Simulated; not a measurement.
# Mn2Cr4S8, PBE: a self-consistent calculation at fixed positions

Program: an electronic-structure code (development build), plane waves with its own PAW datasets. The cell matches entry 9012044 of the Crystallography Open Database, at 1.000 times its volume per atom.

## Input

Lengths are in Å, energies in eV and positions fractional. Keys for the starting density, mixing and convergence are left out.

```yaml
crystal:
  lattice:
    - [0.0, 5.054491, 5.054491]
    - [5.054491, 0.0, 5.054491]
    - [5.054491, 5.054491, 0.0]
  atoms:
    - { symbol: Mn, position: [0.0, 0.0, 0.0] }
    - { symbol: Mn, position: [0.25, 0.25, 0.25] }
    - { symbol: Cr, position: [0.625, 0.625, 0.625] }
    - { symbol: Cr, position: [0.125, 0.625, 0.625] }
    - { symbol: Cr, position: [0.625, 0.625, 0.125] }
    - { symbol: Cr, position: [0.625, 0.125, 0.625] }
    - { symbol: S, position: [0.3863, 0.3863, 0.3863] }
    - { symbol: S, position: [0.4089, 0.8637, 0.8637] }
    - { symbol: S, position: [0.3863, 0.3863, 0.8411] }
    - { symbol: S, position: [0.8637, 0.4089, 0.8637] }
    - { symbol: S, position: [0.8411, 0.3863, 0.3863] }
    - { symbol: S, position: [0.8637, 0.8637, 0.8637] }
    - { symbol: S, position: [0.3863, 0.8411, 0.3863] }
    - { symbol: S, position: [0.8637, 0.8637, 0.4089] }
kpoints:
  mp_grid: { grid: [3, 3, 3], shift: [0.0, 0.0, 0.0] }
magnetization:
  spin_polarized: false
scf:
  occupations: { method: fermi_dirac }
  lower_state_search: "off"
hamiltonian:
  pseudopotentials: { kind: paw }
  xc: pbe
basis:
  ecutwfc: 420
```

## Result

- Free energy: -28527.2803 eV per cell, -2037.6629 eV per atom (its zero depends on the PAW datasets)
- Energy extrapolated to zero smearing: -28526.7575 eV per cell
- Valence electrons: 134
- k-points at the start of the run: 4
- Spin: not polarised

Electrons near each atom are the smooth valence density's integral over a sphere (radii in Å: Mn 1.40, Cr 1.40, S 1.32). The spheres may overlap, only waves up to 11 Å⁻¹ are summed, and the values aren't ionic charges.

| Atom | Electrons |
|---|---|
| Mn 1 | 14.31 |
| Mn 2 | 14.31 |
| Cr 3 | 13.41 |
| Cr 4 | 13.41 |
| Cr 5 | 13.41 |
| Cr 6 | 13.41 |
| S 7 | 5.40 |
| S 8 | 5.40 |
| S 9 | 5.40 |
| S 10 | 5.40 |
| S 11 | 5.40 |
| S 12 | 5.40 |
| S 13 | 5.40 |
| S 14 | 5.40 |

Long-wave Fourier components of the smooth valence density, as its integral over the cell times exp(-iG·r), in electrons:

| h k l | d, Å | Re | Im |
|---|---|---|---|
| 0 0 1 | 5.836 | -6.98 | 6.98 |
| 0 1 0 | 5.836 | -6.98 | 6.98 |
| 1 0 0 | 5.836 | -6.98 | 6.98 |
| 1 1 1 | 5.836 | -6.98 | -6.98 |
| 0 1 -1 | 3.574 | 23.2 | 0.00 |
| 1 0 -1 | 3.574 | 23.2 | 0.00 |
| 1 1 2 | 3.574 | 23.2 | 0.00 |
| 1 2 1 | 3.574 | 23.2 | 0.00 |
| 1 -1 0 | 3.574 | 23.2 | 0.00 |
| 2 1 1 | 3.574 | 23.2 | 0.00 |
| 0 1 2 | 3.048 | 23.3 | 23.3 |
| 0 2 1 | 3.048 | 23.3 | 23.3 |
| 1 0 2 | 3.048 | 23.3 | 23.3 |
| 1 1 -1 | 3.048 | 23.3 | -23.3 |

This state isn't known to be the ground state.
